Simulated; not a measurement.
# F2Eu2Ni2Se2, PBEsol: a self-consistent calculation at fixed positions

Program: an electronic-structure code (development build), plane waves with its own PAW datasets. The cell is a known structure type with other elements put in, at an estimated volume. It was generated, and needn't be a real material.

## Input

Lengths are in Å, energies in eV and positions fractional. Keys for the starting density, mixing and convergence are left out.

```yaml
crystal:
  lattice:
    - [3.971615, 0.0, 0.0]
    - [0.0, 3.971615, 0.0]
    - [0.0, 0.0, 8.629477]
  atoms:
    - { symbol: F, position: [0.25, 0.75, 0.5] }
    - { symbol: F, position: [0.75, 0.25, 0.5] }
    - { symbol: Eu, position: [0.25, 0.25, 0.1635] }
    - { symbol: Eu, position: [0.75, 0.75, 0.8365] }
    - { symbol: Ni, position: [0.25, 0.75, 0.0] }
    - { symbol: Ni, position: [0.75, 0.25, 0.0] }
    - { symbol: Se, position: [0.25, 0.25, 0.6698] }
    - { symbol: Se, position: [0.75, 0.75, 0.3302] }
kpoints:
  mp_grid: { grid: [5, 5, 2], shift: [0.5, 0.5, 0.5] }
magnetization:
  spin_polarized: false
scf:
  occupations: { method: fermi_dirac, width: 0.1456 }
  lower_state_search: "off"
hamiltonian:
  pseudopotentials: { kind: paw }
  xc: pbesol
basis:
  ecutwfc: 420
```

## Result

- Free energy: -41373.2099 eV per cell, -5171.6512 eV per atom (its zero depends on the PAW datasets)
- Energy extrapolated to zero smearing: -41371.9799 eV per cell
- Valence electrons: 116
- k-points at the start of the run: 6
- Spin: not polarised

Electrons near each atom are the smooth valence density's integral over a sphere (radii in Å: F 0.96, Eu 1.40, Ni 1.38, Se 1.40). The spheres may overlap, only waves up to 11 Å⁻¹ are summed, and the values aren't ionic charges.

| Atom | Electrons |
|---|---|
| F 1 | 6.58 |
| F 2 | 6.58 |
| Eu 3 | 15.15 |
| Eu 4 | 15.15 |
| Ni 5 | 17.97 |
| Ni 6 | 17.97 |
| Se 7 | 14.65 |
| Se 8 | 14.65 |

Long-wave Fourier components of the smooth valence density, as its integral over the cell times exp(-iG·r), in electrons:

| h k l | d, Å | Re | Im |
|---|---|---|---|
| 0 0 1 | 8.630 | 22.5 | 0.00 |
| 0 0 2 | 4.315 | 18.2 | 0.00 |
| 0 1 1 | 3.608 | 2.11 | 0.00 |
| 0 1 -1 | 3.608 | -2.11 | 0.00 |
| 1 0 1 | 3.608 | 2.11 | 0.00 |
| 1 0 -1 | 3.608 | -2.11 | 0.00 |
| 0 1 2 | 2.922 | -34.5 | 0.00 |
| 0 1 -2 | 2.922 | 34.5 | 0.00 |
| 1 0 2 | 2.922 | -34.5 | 0.00 |
| 1 0 -2 | 2.922 | 34.5 | 0.00 |
| 0 0 3 | 2.877 | 18.4 | 0.00 |
| 1 1 0 | 2.808 | -1.74 | 0.00 |
| 1 -1 0 | 2.808 | 1.74 | 0.00 |
| 1 1 1 | 2.671 | 16.0 | 0.00 |

This state isn't known to be the ground state.
